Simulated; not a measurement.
# Y2O2I2, BLYP: a self-consistent calculation at fixed positions

Program: an electronic-structure code (development build), plane waves with its own PAW datasets. The cell is a known structure type with other elements put in, at an estimated volume. It was generated, and needn't be a real material.

## Input

Lengths are in Å, energies in eV and positions fractional. Keys for the starting density, mixing and convergence are left out.

```yaml
crystal:
  lattice:
    - [4.30755, 0.0, 0.0]
    - [0.0, 4.30755, 0.0]
    - [0.0, 0.0, 7.280786]
  atoms:
    - { symbol: "Y", position: [0.0, 0.5, 0.18] }
    - { symbol: "Y", position: [0.5, 0.0, 0.82] }
    - { symbol: O, position: [0.0, 0.0, 0.0] }
    - { symbol: O, position: [0.5, 0.5, 0.0] }
    - { symbol: I, position: [0.0, 0.5, 0.64] }
    - { symbol: I, position: [0.5, 0.0, 0.36] }
kpoints:
  mp_grid: { grid: [4, 4, 3], shift: [0.0, 0.0, 0.0] }
magnetization:
  spin_polarized: false
scf:
  occupations: { method: fermi_dirac }
  lower_state_search: "off"
hamiltonian:
  pseudopotentials: { kind: paw }
  xc: blyp
basis:
  ecutwfc: 420
```

## Result

- Free energy: -23931.6379 eV per cell, -3988.6063 eV per atom (its zero depends on the PAW datasets)
- Energy extrapolated to zero smearing: -23931.6379 eV per cell
- Valence electrons: 68
- k-points at the start of the run: 12
- Spin: not polarised

Electrons near each atom are the smooth valence density's integral over a sphere (radii in Å: Y 1.40, O 0.95, I 1.40). The spheres may overlap, only waves up to 11 Å⁻¹ are summed, and the values aren't ionic charges.

| Atom | Electrons |
|---|---|
| Y 1 | 8.66 |
| Y 2 | 8.66 |
| O 3 | 5.58 |
| O 4 | 5.58 |
| I 5 | 15.22 |
| I 6 | 15.22 |

Long-wave Fourier components of the smooth valence density, as its integral over the cell times exp(-iG·r), in electrons:

| h k l | d, Å | Re | Im |
|---|---|---|---|
| 0 0 1 | 7.281 | 0.07 | 0.00 |
| 0 1 1 | 3.707 | 0.00 | -6.80 |
| 0 1 -1 | 3.707 | 0.00 | 6.80 |
| 1 0 1 | 3.707 | 0.00 | 6.80 |
| 1 0 -1 | 3.707 | 0.00 | -6.80 |
| 0 0 2 | 3.640 | -2.13 | 0.00 |
| 1 1 0 | 3.046 | -21.9 | 0.00 |
| 1 -1 0 | 3.046 | -21.9 | 0.00 |
| 1 1 1 | 2.810 | 16.9 | 0.00 |
| 1 1 -1 | 2.810 | 16.9 | 0.00 |
| 1 -1 1 | 2.810 | 16.9 | 0.00 |
| 1 -1 -1 | 2.810 | 16.9 | 0.00 |
| 0 1 2 | 2.780 | 0.00 | 26.0 |
| 0 1 -2 | 2.780 | 0.00 | -26.0 |

This state isn't known to be the ground state.
